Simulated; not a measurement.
# Al2Na2O4F4, a composed functional: a self-consistent calculation at fixed positions

Program: an electronic-structure code (development build), plane waves with its own PAW datasets. The cell is a known structure type with other elements put in, at an estimated volume. It was generated, and needn't be a real material.

## Input

Lengths are in Å, energies in eV and positions fractional. Keys for the starting density, mixing and convergence are left out.

```yaml
crystal:
  lattice:
    - [3.119337, 3.274568, 0.0]
    - [3.119337, -3.274568, 0.0]
    - [0.0, 0.0, -6.618288]
  atoms:
    - { symbol: Al, position: [0.53831, 0.46169, 0.75] }
    - { symbol: Al, position: [0.46169, 0.53831, 0.25] }
    - { symbol: Na, position: [0.0, 0.0, 0.0] }
    - { symbol: Na, position: [0.0, 0.0, 0.5] }
    - { symbol: O, position: [0.6881, 0.3119, 0.9388] }
    - { symbol: O, position: [0.3119, 0.6881, 0.4388] }
    - { symbol: O, position: [0.3119, 0.6881, 0.0612] }
    - { symbol: O, position: [0.6881, 0.3119, 0.5612] }
    - { symbol: F, position: [0.248, 0.1736, 0.75] }
    - { symbol: F, position: [0.752, 0.8264, 0.25] }
    - { symbol: F, position: [0.1736, 0.248, 0.25] }
    - { symbol: F, position: [0.8264, 0.752, 0.75] }
kpoints:
  mp_grid: { grid: [4, 4, 3], shift: [0.0, 0.0, 0.0] }
magnetization:
  spin_polarized: false
scf:
  occupations: { method: cold, width: 0.0188 }
  lower_state_search: "off"
hamiltonian:
  pseudopotentials: { kind: paw }
  xc: { exchange: rpbe, correlation: lyp }
basis:
  ecutwfc: 420
```

## Result

- Free energy: -9585.6956 eV per cell, -798.8080 eV per atom (its zero depends on the PAW datasets)
- Energy extrapolated to zero smearing: -9585.6958 eV per cell
- Valence electrons: 76
- k-points at the start of the run: 14
- Spin: not polarised

Electrons near each atom are the smooth valence density's integral over a sphere (radii in Å: Al 1.40, Na 1.40, O 0.95, F 0.96). The spheres may overlap, only waves up to 11 Å⁻¹ are summed, and the values aren't ionic charges.

| Atom | Electrons |
|---|---|
| Al 1 | 5.38 |
| Al 2 | 5.38 |
| Na 3 | 8.95 |
| Na 4 | 8.95 |
| O 5 | 5.61 |
| O 6 | 5.61 |
| O 7 | 5.61 |
| O 8 | 5.61 |
| F 9 | 6.75 |
| F 10 | 6.75 |
| F 11 | 6.75 |
| F 12 | 6.75 |

Long-wave Fourier components of the smooth valence density, as its integral over the cell times exp(-iG·r), in electrons:

| h k l | d, Å | Re | Im |
|---|---|---|---|
| 0 1 0 | 4.517 | 10.9 | 0.00 |
| 1 0 0 | 4.517 | 10.9 | 0.00 |
| 0 1 1 | 3.731 | 6.15 | 0.00 |
| 0 1 -1 | 3.731 | -6.15 | 0.00 |
| 1 0 1 | 3.731 | -6.15 | 0.00 |
| 1 0 -1 | 3.731 | 6.15 | 0.00 |
| 0 0 2 | 3.309 | 3.33 | 0.00 |
| 1 -1 0 | 3.275 | 21.9 | 0.00 |
| 1 1 0 | 3.119 | 13.0 | 0.00 |
| 1 -1 1 | 2.935 | 15.2 | 0.00 |
| 1 -1 -1 | 2.935 | -15.2 | 0.00 |
| 0 1 2 | 2.670 | 3.83 | 0.00 |
| 0 1 -2 | 2.670 | 3.83 | 0.00 |
| 1 0 2 | 2.670 | 3.83 | 0.00 |

This state isn't known to be the ground state.
